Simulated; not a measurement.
# Sb3CuZr2, r2SCAN: a self-consistent calculation at fixed positions

Program: an electronic-structure code (development build), plane waves with its own PAW datasets. The cell is a known structure type with other elements put in, at an estimated volume. It was generated, and needn't be a real material.

## Input

Lengths are in Å, energies in eV and positions fractional. Keys for the starting density, mixing and convergence are left out.

```yaml
crystal:
  lattice:
    - [3.896927, 0.0, 0.0]
    - [0.0, 3.896927, 0.0]
    - [0.0, 0.0, 8.540626]
  atoms:
    - { symbol: Sb, position: [0.5, 0.5, 0.0] }
    - { symbol: Cu, position: [0.0, 0.0, 0.0] }
    - { symbol: Zr, position: [0.0, 0.5, 0.734] }
    - { symbol: Zr, position: [0.5, 0.0, 0.266] }
    - { symbol: Sb, position: [0.0, 0.5, 0.382] }
    - { symbol: Sb, position: [0.5, 0.0, 0.618] }
kpoints:
  mp_grid: { grid: [5, 5, 2], shift: [0.5, 0.5, 0.5] }
magnetization:
  spin_polarized: false
scf:
  occupations: { method: fermi_dirac }
  lower_state_search: "off"
hamiltonian:
  pseudopotentials: { kind: paw }
  xc: r2scan
basis:
  ecutwfc: 500
```

## Result

- Free energy: -34521.8636 eV per cell, -5753.6439 eV per atom (its zero depends on the PAW datasets)
- Energy extrapolated to zero smearing: -34521.8193 eV per cell
- Valence electrons: 88
- k-points at the start of the run: 6
- Spin: not polarised

Electrons near each atom are the smooth valence density's integral over a sphere (radii in Å: Sb 1.40, Cu 1.40, Zr 1.40). The spheres may overlap, only waves up to 11 Å⁻¹ are summed, and the values aren't ionic charges.

| Atom | Electrons |
|---|---|
| Sb 1 | 13.27 |
| Cu 2 | 18.54 |
| Zr 3 | 10.03 |
| Zr 4 | 10.03 |
| Sb 5 | 13.32 |
| Sb 6 | 13.32 |

Long-wave Fourier components of the smooth valence density, as its integral over the cell times exp(-iG·r), in electrons:

| h k l | d, Å | Re | Im |
|---|---|---|---|
| 0 0 1 | 8.541 | 9.51 | 0.00 |
| 0 0 2 | 4.270 | 13.7 | 0.00 |
| 0 1 0 | 3.897 | 5.31 | 0.00 |
| 1 0 0 | 3.897 | 5.31 | 0.00 |
| 0 1 1 | 3.545 | 5.49 | -0.26 |
| 0 1 -1 | 3.545 | 5.49 | 0.26 |
| 1 0 1 | 3.545 | 5.49 | 0.26 |
| 1 0 -1 | 3.545 | 5.49 | -0.26 |
| 0 1 2 | 2.878 | 5.76 | -14.9 |
| 0 1 -2 | 2.878 | 5.76 | 14.9 |
| 1 0 2 | 2.878 | 5.76 | 14.9 |
| 1 0 -2 | 2.878 | 5.76 | -14.9 |
| 0 0 3 | 2.847 | 36.5 | 0.00 |
| 1 1 0 | 2.756 | -4.76 | 0.00 |

This state isn't known to be the ground state.
